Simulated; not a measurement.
# Fe2AlB2, r2SCAN0: a self-consistent calculation at fixed positions

Program: an electronic-structure code (development build), plane waves with its own PAW datasets. The cell matches entry 4343330 of the Crystallography Open Database, at 0.971 times its volume per atom.

## Input

Lengths are in Å, energies in eV and positions fractional. Keys for the starting density, mixing and convergence are left out.

```yaml
crystal:
  lattice:
    - [1.44672157, 5.44636177, 0.0]
    - [1.44672157, -5.44636177, 0.0]
    - [0.0, 0.0, -2.82867564]
  atoms:
    - { symbol: Fe, position: [0.14596, 0.85404, 0.0], spin: 4.0 }
    - { symbol: Fe, position: [0.85404, 0.14596, 0.0], spin: 4.0 }
    - { symbol: Al, position: [0.5, 0.5, 0.5] }
    - { symbol: B, position: [0.7068, 0.2932, 0.5] }
    - { symbol: B, position: [0.2932, 0.7068, 0.5] }
kpoints:
  mp_grid: { grid: [6, 6, 6], shift: [0, 0, 0] }
magnetization:
  spin_polarized: true
scf:
  occupations: { method: fermi_dirac, width: 0.0103 }
hamiltonian:
  pseudopotentials: { kind: paw }
  xc: r2scan0
basis:
  ecutwfc: 500
```

## Result

- Free energy: -9820.9465 eV per cell, -1964.1893 eV per atom (its zero depends on the PAW datasets)
- Energy extrapolated to zero smearing: -9820.9465 eV per cell
- Valence electrons: 41
- k-points at the start of the run: 52
- Spin: collinear
- Total spin moment of the cell: about 3.3 μB

Electrons near each atom are the smooth valence density's integral over a sphere (radii in Å: Fe 1.40, Al 1.40, B 1.15). The spheres may overlap, only waves up to 11 Å⁻¹ are summed, and the values aren't ionic charges. The spin moments are the program's own, from other spheres that don't overlap.

| Atom | Electrons | Spin moment, μB |
|---|---|---|
| Fe 1 | 16.58 | 1.89 |
| Fe 2 | 16.58 | 1.89 |
| Al 3 | 2.67 | -0.06 |
| B 4 | 3.54 | -0.05 |
| B 5 | 3.54 | -0.05 |

Long-wave Fourier components of the smooth valence density, as its integral over the cell times exp(-iG·r), in electrons:

| h k l | d, Å | Re | Im |
|---|---|---|---|
| 1 -1 0 | 5.446 | -9.63 | 0.00 |
| 0 0 1 | 2.829 | 19.3 | 0.00 |
| 0 1 0 | 2.796 | 12.4 | 0.00 |
| 1 0 0 | 2.796 | 12.4 | 0.00 |
| 2 -2 0 | 2.723 | -17.3 | 0.00 |
| 1 -1 1 | 2.510 | -3.73 | 0.00 |
| 1 -1 -1 | 2.510 | -3.73 | 0.00 |
| 1 -2 0 | 2.263 | -16.3 | 0.00 |
| 2 -1 0 | 2.263 | -16.3 | 0.00 |
| 0 1 1 | 1.989 | 10.2 | 0.00 |
| 0 1 -1 | 1.989 | 10.2 | 0.00 |
| 1 0 1 | 1.989 | 10.2 | 0.00 |
| 1 0 -1 | 1.989 | 10.2 | 0.00 |
| 2 -2 1 | 1.962 | -14.5 | 0.00 |

This state isn't known to be the ground state.
